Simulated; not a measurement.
# In2Tl2, r2SCAN with spin-orbit coupling: a self-consistent calculation at fixed positions

Program: an electronic-structure code (development build), plane waves with its own PAW datasets. The cell is a known structure type with other elements put in, then strained and with its atoms displaced. It was generated, and needn't be a real material.

## Input

Lengths are in Å, energies in eV and positions fractional. Keys for the starting density, mixing and convergence are left out.

```yaml
crystal:
  lattice:
    - [4.532021, -0.00728, 0.023125]
    - [-2.272315, 3.948326, -0.016163]
    - [0.029422, -0.006758, 5.735752]
  atoms:
    - { symbol: In, position: [0.956499, 0.974075, 0.99686] }
    - { symbol: In, position: [0.042155, 0.979291, 0.540549] }
    - { symbol: Tl, position: [0.317348, 0.598938, 0.25469] }
    - { symbol: Tl, position: [0.7585, 0.351264, 0.748729] }
kpoints:
  mp_grid: { grid: [5, 5, 3], shift: [0.5, 0.0, 0.5] }
magnetization:
  noncollinear: true
  spin_orbit: true
scf:
  occupations: { method: fermi_dirac }
hamiltonian:
  pseudopotentials: { kind: paw_fr }
  xc: r2scan
basis:
  ecutwfc: 500
```

## Result

- Free energy: -34054.5489 eV per cell, -8513.6372 eV per atom (its zero depends on the PAW datasets)
- Energy extrapolated to zero smearing: -34054.5292 eV per cell
- Valence electrons: 52
- k-points at the start of the run: 38
- Spin: spinor wavefunctions, with every site's spin moment under 0.01 μB

Electrons near each atom are the smooth valence density's integral over a sphere (radii in Å: In 1.40, Tl 1.40). The spheres may overlap, only waves up to 11 Å⁻¹ are summed, and the values aren't ionic charges.

| Atom | Electrons |
|---|---|
| In 1 | 11.62 |
| In 2 | 11.61 |
| Tl 3 | 11.38 |
| Tl 4 | 11.49 |

Long-wave Fourier components of the smooth valence density, as its integral over the cell times exp(-iG·r), in electrons:

| h k l | d, Å | Re | Im |
|---|---|---|---|
| 0 0 1 | 5.736 | -0.05 | 2.96 |
| 0 1 0 | 3.945 | 5.87 | 0.72 |
| 1 -1 0 | 3.935 | 8.58 | 1.23 |
| 1 0 0 | 3.924 | 14.6 | 0.84 |
| 1 -1 1 | 3.260 | 13.2 | 0.98 |
| 0 1 -1 | 3.254 | -9.68 | -3.60 |
| 1 0 1 | 3.250 | -13.5 | 9.98 |
| 0 1 1 | 3.247 | 10.5 | 4.03 |
| 1 -1 -1 | 3.230 | -11.3 | 6.41 |
| 1 0 -1 | 3.227 | 14.1 | -1.22 |
| 0 0 2 | 2.868 | 0.37 | -2.96 |
| 1 -1 2 | 2.329 | 14.0 | -5.81 |
| 1 0 2 | 2.324 | 11.7 | -2.79 |
| 0 1 -2 | 2.322 | 17.4 | 5.41 |

This state isn't known to be the ground state.
